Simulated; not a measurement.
# HgTlPt5AsMn, a composed functional: a self-consistent calculation at fixed positions

Program: an electronic-structure code (development build), plane waves with its own PAW datasets. The cell is a stack of two films. It was generated, and needn't be a real material.

## Input

Lengths are in Å, energies in eV and positions fractional. Keys for the starting density, mixing and convergence are left out.

```yaml
crystal:
  lattice:
    - [3.89171, -0.013347, -0.00483]
    - [-0.013347, 3.836294, -0.011555]
    - [-0.014634, -0.035011, 11.671367]
  atoms:
    - { symbol: Hg, position: [0.844297, 0.446643, 0.231746] }
    - { symbol: Tl, position: [0.378184, 0.933124, 0.084976] }
    - { symbol: Pt, position: [0.082117, 0.455431, 0.58654] }
    - { symbol: Pt, position: [0.596382, 0.942266, 0.580317] }
    - { symbol: Pt, position: [0.097357, 0.452312, 0.868948] }
    - { symbol: Pt, position: [0.594288, 0.959976, 0.866211] }
    - { symbol: Pt, position: [0.109991, 0.972223, 0.408949] }
    - { symbol: As, position: [0.114542, 0.961324, 0.7141] }
    - { symbol: Mn, position: [0.582199, 0.442984, 0.408366] }
kpoints:
  mp_grid: { grid: [5, 5, 2], shift: [0.5, 0.0, 0.0] }
magnetization:
  spin_polarized: false
scf:
  occupations: { method: fermi_dirac, width: 0.0625 }
  lower_state_search: "off"
hamiltonian:
  pseudopotentials: { kind: paw }
  xc:
    exchange: { pbe: { weight: 1.0, kappa: 0.527, mu: 0.1393 } }
    correlation: { pbe: { weight: 1.0, beta: 0.0329 } }
basis:
  ecutwfc: 420
```

## Result

- Free energy: -95814.4065 eV per cell, -10646.0452 eV per atom (its zero depends on the PAW datasets)
- Energy extrapolated to zero smearing: -95814.3212 eV per cell
- Valence electrons: 153
- k-points at the start of the run: 26
- Spin: not polarised

Electrons near each atom are the smooth valence density's integral over a sphere (radii in Å: Hg 1.40, Tl 1.40, Pt 1.40, As 1.40, Mn 1.40). The spheres may overlap, only waves up to 11 Å⁻¹ are summed, and the values aren't ionic charges.

| Atom | Electrons |
|---|---|
| Hg 1 | 18.68 |
| Tl 2 | 11.25 |
| Pt 3 | 17.20 |
| Pt 4 | 17.17 |
| Pt 5 | 16.94 |
| Pt 6 | 17.01 |
| Pt 7 | 16.93 |
| As 8 | 14.59 |
| Mn 9 | 14.56 |

Long-wave Fourier components of the smooth valence density, as its integral over the cell times exp(-iG·r), in electrons:

| h k l | d, Å | Re | Im |
|---|---|---|---|
| 0 0 1 | 11.671 | -23.9 | 14.4 |
| 0 0 2 | 5.836 | 0.86 | 11.5 |
| 1 0 0 | 3.892 | 10.9 | -2.94 |
| 0 0 3 | 3.890 | -15.2 | 13.8 |
| 0 1 0 | 3.836 | 6.55 | -0.09 |
| 1 0 -1 | 3.695 | -20.9 | -4.96 |
| 1 0 1 | 3.689 | 8.45 | 2.76 |
| 0 1 -1 | 3.651 | 7.64 | -16.9 |
| 0 1 1 | 3.638 | -5.43 | 20.8 |
| 1 0 -2 | 3.241 | -14.6 | -5.37 |
| 1 0 2 | 3.234 | -19.5 | -9.04 |
| 0 1 -2 | 3.215 | 1.45 | 8.93 |
| 0 1 2 | 3.197 | 12.6 | -2.29 |
| 0 0 4 | 2.918 | -31.5 | 0.93 |

This state isn't known to be the ground state.
